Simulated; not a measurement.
# GeI2, a composed functional: a self-consistent calculation at fixed positions

Program: an electronic-structure code (development build), plane waves with its own PAW datasets. The cell matches entry 9009105 of the Crystallography Open Database, at 0.982 times its volume per atom.

## Input

Lengths are in Å, energies in eV and positions fractional. Keys for the starting density, mixing and convergence are left out.

```yaml
crystal:
  lattice:
    - [2.052178, 3.554473, 0.0]
    - [-2.052178, 3.554473, 0.0]
    - [0.0, 0.0, 6.747841]
  atoms:
    - { symbol: Ge, position: [0.0, 0.0, 0.0] }
    - { symbol: I, position: [0.33333, 0.33334, 0.25] }
    - { symbol: I, position: [0.66667, 0.66666, 0.75] }
kpoints:
  mp_grid: { grid: [5, 5, 3], shift: [0.0, 0.0, 0.5] }
magnetization:
  spin_polarized: false
scf:
  occupations: { method: fermi_dirac }
  lower_state_search: "off"
hamiltonian:
  pseudopotentials: { kind: paw }
  xc: { exchange: r2scan, correlation: pbesol }
basis:
  ecutwfc: 500
```

## Result

- Free energy: -19384.5011 eV per cell, -6461.5004 eV per atom (its zero depends on the PAW datasets)
- Energy extrapolated to zero smearing: -19384.5011 eV per cell
- Valence electrons: 48
- k-points at the start of the run: 12
- Spin: not polarised

Electrons near each atom are the smooth valence density's integral over a sphere (radii in Å: Ge 1.40, I 1.40). The spheres may overlap, only waves up to 11 Å⁻¹ are summed, and the values aren't ionic charges.

| Atom | Electrons |
|---|---|
| Ge 1 | 12.57 |
| I 2 | 15.09 |
| I 3 | 15.09 |

Long-wave Fourier components of the smooth valence density, as its integral over the cell times exp(-iG·r), in electrons:

| h k l | d, Å | Re | Im |
|---|---|---|---|
| 0 0 1 | 6.748 | 12.7 | 0.00 |
| 0 1 0 | 3.554 | -1.10 | 0.00 |
| 1 0 0 | 3.554 | -1.10 | 0.00 |
| 1 1 0 | 3.554 | -1.10 | 0.00 |
| 0 0 2 | 3.374 | -12.0 | 0.00 |
| 0 1 1 | 3.145 | -8.41 | 0.00 |
| 0 1 -1 | 3.145 | 28.0 | 0.00 |
| 1 0 1 | 3.145 | -8.41 | 0.00 |
| 1 0 -1 | 3.145 | 28.0 | 0.00 |
| 1 1 1 | 3.145 | 28.0 | 0.00 |
| 1 1 -1 | 3.145 | -8.41 | 0.00 |
| 0 1 2 | 2.447 | 16.7 | 0.00 |
| 0 1 -2 | 2.447 | 16.8 | 0.00 |
| 1 0 2 | 2.447 | 16.7 | 0.00 |

This state isn't known to be the ground state.
